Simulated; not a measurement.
# IErO4Bi2, r2SCAN +U: a self-consistent calculation at fixed positions

Program: an electronic-structure code (development build), plane waves with its own PAW datasets. The cell is a known structure type with other elements put in, at an estimated volume. It was generated, and needn't be a real material.

## Input

Lengths are in Å, energies in eV and positions fractional. Keys for the starting density, mixing and convergence are left out.

```yaml
crystal:
  lattice:
    - [3.917179, 0.0, 0.0]
    - [0.0, 3.917179, 0.0]
    - [0.0, 0.0, 9.637599]
  atoms:
    - { symbol: I, position: [0.0, 0.0, 0.5] }
    - { symbol: Er, position: [0.0, 0.0, 0.0] }
    - { symbol: O, position: [0.5, 0.0, 0.862] }
    - { symbol: O, position: [0.0, 0.5, 0.862] }
    - { symbol: O, position: [0.5, 0.0, 0.138] }
    - { symbol: O, position: [0.0, 0.5, 0.138] }
    - { symbol: Bi, position: [0.5, 0.5, 0.7423] }
    - { symbol: Bi, position: [0.5, 0.5, 0.2577] }
kpoints:
  mp_grid: { grid: [5, 5, 2], shift: [0.0, 0.0, 0.0] }
magnetization:
  spin_polarized: false
scf:
  occupations: { method: fermi_dirac }
hamiltonian:
  pseudopotentials: { kind: paw }
  xc: r2scan
  hubbard:
    projectors: all-electron-ortho-atomic
    sites: [{ species: I, l: p, u_eff: 6.39 }]
basis:
  ecutwfc: 500
```

## Result

- Free energy: -46724.9004 eV per cell, -5840.6126 eV per atom (its zero depends on the PAW datasets)
- Energy extrapolated to zero smearing: -46724.7133 eV per cell
- Valence electrons: 93
- k-points at the start of the run: 26 (the crystal's symmetry wasn't imposed)
- Spin: not polarised

Electrons near each atom are the smooth valence density's integral over a sphere (radii in Å: I 1.40, Er 1.40, O 0.95, Bi 1.40). The spheres may overlap, only waves up to 11 Å⁻¹ are summed, and the values aren't ionic charges.

| Atom | Electrons |
|---|---|
| I 1 | 15.28 |
| Er 2 | 19.94 |
| O 3 | 5.70 |
| O 4 | 5.70 |
| O 5 | 5.70 |
| O 6 | 5.70 |
| Bi 7 | 12.62 |
| Bi 8 | 12.62 |

Eigenvalues of the Hubbard occupation matrices (for one spin):

- I 1 5p: 0.93 0.95 0.95

Long-wave Fourier components of the smooth valence density, as its integral over the cell times exp(-iG·r), in electrons:

| h k l | d, Å | Re | Im |
|---|---|---|---|
| 0 0 1 | 9.638 | 18.6 | 0.00 |
| 0 0 2 | 4.819 | 6.16 | 0.00 |
| 0 1 0 | 3.917 | 9.56 | 0.00 |
| 1 0 0 | 3.917 | 9.55 | 0.00 |
| 0 1 1 | 3.629 | 5.32 | 0.00 |
| 0 1 -1 | 3.629 | 5.32 | 0.00 |
| 1 0 1 | 3.629 | 5.31 | 0.00 |
| 1 0 -1 | 3.629 | 5.31 | 0.00 |
| 0 0 3 | 3.212 | -9.50 | 0.00 |
| 0 1 2 | 3.040 | 40.7 | 0.00 |
| 0 1 -2 | 3.040 | 40.7 | 0.00 |
| 1 0 2 | 3.040 | 40.7 | 0.00 |
| 1 0 -2 | 3.040 | 40.7 | 0.00 |
| 1 1 0 | 2.770 | 20.3 | 0.00 |

This state isn't known to be the ground state.
